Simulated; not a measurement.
# Ga2Y2Au2, PBE: a self-consistent calculation at fixed positions

Program: an electronic-structure code (development build), plane waves with its own PAW datasets. The cell is a known structure type with other elements put in, at an estimated volume. It was generated, and needn't be a real material.

## Input

Lengths are in Å, energies in eV and positions fractional. Keys for the starting density, mixing and convergence are left out.

```yaml
crystal:
  lattice:
    - [4.371565, 0.0, 0.0]
    - [-2.185783, 3.78589, 0.0]
    - [0.0, 0.0, 7.693058]
  atoms:
    - { symbol: Ga, position: [0.3333, 0.6667, 0.775] }
    - { symbol: Ga, position: [0.6666, 0.3333, 0.275] }
    - { symbol: "Y", position: [0.0, 0.0, 0.0] }
    - { symbol: "Y", position: [0.0, 0.0, 0.5] }
    - { symbol: Au, position: [0.3333, 0.6667, 0.234] }
    - { symbol: Au, position: [0.6666, 0.3333, 0.734] }
kpoints:
  mp_grid: { grid: [5, 5, 3], shift: [0.0, 0.0, 0.0] }
magnetization:
  spin_polarized: false
scf:
  occupations: { method: fermi_dirac }
  lower_state_search: "off"
hamiltonian:
  pseudopotentials: { kind: paw }
  xc: pbe
basis:
  ecutwfc: 420
```

## Result

- Free energy: -41566.7330 eV per cell, -6927.7888 eV per atom (its zero depends on the PAW datasets)
- Energy extrapolated to zero smearing: -41566.6546 eV per cell
- Valence electrons: 86
- k-points at the start of the run: 24
- Spin: not polarised

Electrons near each atom are the smooth valence density's integral over a sphere (radii in Å: Ga 1.40, Y 1.40, Au 1.40). The spheres may overlap, only waves up to 11 Å⁻¹ are summed, and the values aren't ionic charges.

| Atom | Electrons |
|---|---|
| Ga 1 | 12.28 |
| Ga 2 | 12.28 |
| Y 3 | 8.81 |
| Y 4 | 8.81 |
| Au 5 | 18.03 |
| Au 6 | 18.03 |

Long-wave Fourier components of the smooth valence density, as its integral over the cell times exp(-iG·r), in electrons:

| h k l | d, Å | Re | Im |
|---|---|---|---|
| 0 0 2 | 3.846 | -33.6 | 0.76 |
| 0 1 0 | 3.786 | -10.9 | 0.00 |
| 1 0 0 | 3.786 | -10.9 | -0.01 |
| 1 -1 0 | 3.786 | -10.9 | -0.01 |
| 0 1 1 | 3.397 | 5.71 | 4.91 |
| 0 1 -1 | 3.397 | -5.71 | 4.91 |
| 1 0 1 | 3.397 | -5.70 | -4.91 |
| 1 0 -1 | 3.397 | 5.71 | -4.91 |
| 1 -1 1 | 3.397 | 5.70 | 4.91 |
| 1 -1 -1 | 3.397 | -5.71 | 4.91 |
| 0 1 2 | 2.698 | 27.5 | -0.56 |
| 0 1 -2 | 2.698 | 27.5 | 0.56 |
| 1 0 2 | 2.698 | 27.5 | -0.55 |
| 1 0 -2 | 2.698 | 27.5 | 0.56 |

This state isn't known to be the ground state.
